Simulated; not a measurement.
# PbGe4O9, PBE: a self-consistent calculation at fixed positions

Program: an electronic-structure code (development build), plane waves with its own PAW datasets. The cell is disordered. It was generated, and needn't be a real material.

## Input

Lengths are in Å, energies in eV and positions fractional. Keys for the starting density, mixing and convergence are left out.

```yaml
crystal:
  lattice:
    - [5.209136, 1.038515, 0.255953]
    - [-0.198266, 5.948628, 1.857909]
    - [-0.459981, -0.522029, 5.826611]
  atoms:
    - { symbol: Pb, position: [0.668246, 0.36314, 0.988977] }
    - { symbol: Ge, position: [0.02965, 0.663684, 0.726169] }
    - { symbol: O, position: [0.156316, 0.130255, 0.951534] }
    - { symbol: O, position: [0.836861, 0.792168, 0.306987] }
    - { symbol: Ge, position: [0.517, 0.593232, 0.483971] }
    - { symbol: Ge, position: [0.48956, 0.058503, 0.393911] }
    - { symbol: O, position: [0.149251, 0.738975, 0.099076] }
    - { symbol: Ge, position: [0.904371, 0.210212, 0.581652] }
    - { symbol: O, position: [0.331517, 0.271106, 0.673583] }
    - { symbol: O, position: [0.204453, 0.372686, 0.117107] }
    - { symbol: O, position: [0.10351, 0.510698, 0.386209] }
    - { symbol: O, position: [0.05788, 0.02791, 0.278327] }
    - { symbol: O, position: [0.715188, 0.773955, 0.982774] }
    - { symbol: O, position: [0.353682, 0.876552, 0.834462] }
kpoints:
  mp_grid: { grid: [4, 3, 3], shift: [0.0, 0.5, 0.0] }
magnetization:
  spin_polarized: false
scf:
  occupations: { method: fermi_dirac }
  lower_state_search: "off"
hamiltonian:
  pseudopotentials: { kind: paw }
  xc: pbe
basis:
  ecutwfc: 420
```

## Result

- Free energy: -34161.0832 eV per cell, -2440.0774 eV per atom (its zero depends on the PAW datasets)
- Energy extrapolated to zero smearing: -34160.9211 eV per cell
- Valence electrons: 124
- k-points at the start of the run: 19
- Spin: not polarised

Electrons near each atom are the smooth valence density's integral over a sphere (radii in Å: Pb 1.40, Ge 1.40, O 0.95). The spheres may overlap, only waves up to 11 Å⁻¹ are summed, and the values aren't ionic charges.

| Atom | Electrons |
|---|---|
| Pb 1 | 11.86 |
| Ge 2 | 12.41 |
| O 3 | 5.26 |
| O 4 | 5.31 |
| Ge 5 | 12.50 |
| Ge 6 | 12.42 |
| O 7 | 5.23 |
| Ge 8 | 12.52 |
| O 9 | 5.38 |
| O 10 | 5.33 |
| O 11 | 5.33 |
| O 12 | 5.31 |
| O 13 | 5.28 |
| O 14 | 5.25 |

Long-wave Fourier components of the smooth valence density, as its integral over the cell times exp(-iG·r), in electrons:

| h k l | d, Å | Re | Im |
|---|---|---|---|
| 0 1 0 | 5.988 | -4.62 | -1.60 |
| 0 0 1 | 5.712 | -10.5 | 0.89 |
| 1 0 0 | 5.222 | 5.15 | -3.75 |
| 0 1 1 | 4.693 | -0.26 | -4.42 |
| 1 1 0 | 4.351 | -1.24 | 0.18 |
| 1 0 -1 | 4.030 | 4.44 | -8.41 |
| 0 1 -1 | 3.735 | -1.69 | 9.63 |
| 1 0 1 | 3.699 | 5.89 | 3.46 |
| 1 1 1 | 3.626 | 5.46 | 4.12 |
| 1 -1 0 | 3.619 | -1.18 | -5.23 |
| 1 -1 -1 | 3.369 | -1.33 | -7.58 |
| 1 1 -1 | 3.317 | -3.02 | -4.69 |
| 0 2 0 | 2.994 | -11.5 | -14.4 |
| 0 2 1 | 2.937 | -6.43 | 9.44 |

This state isn't known to be the ground state.
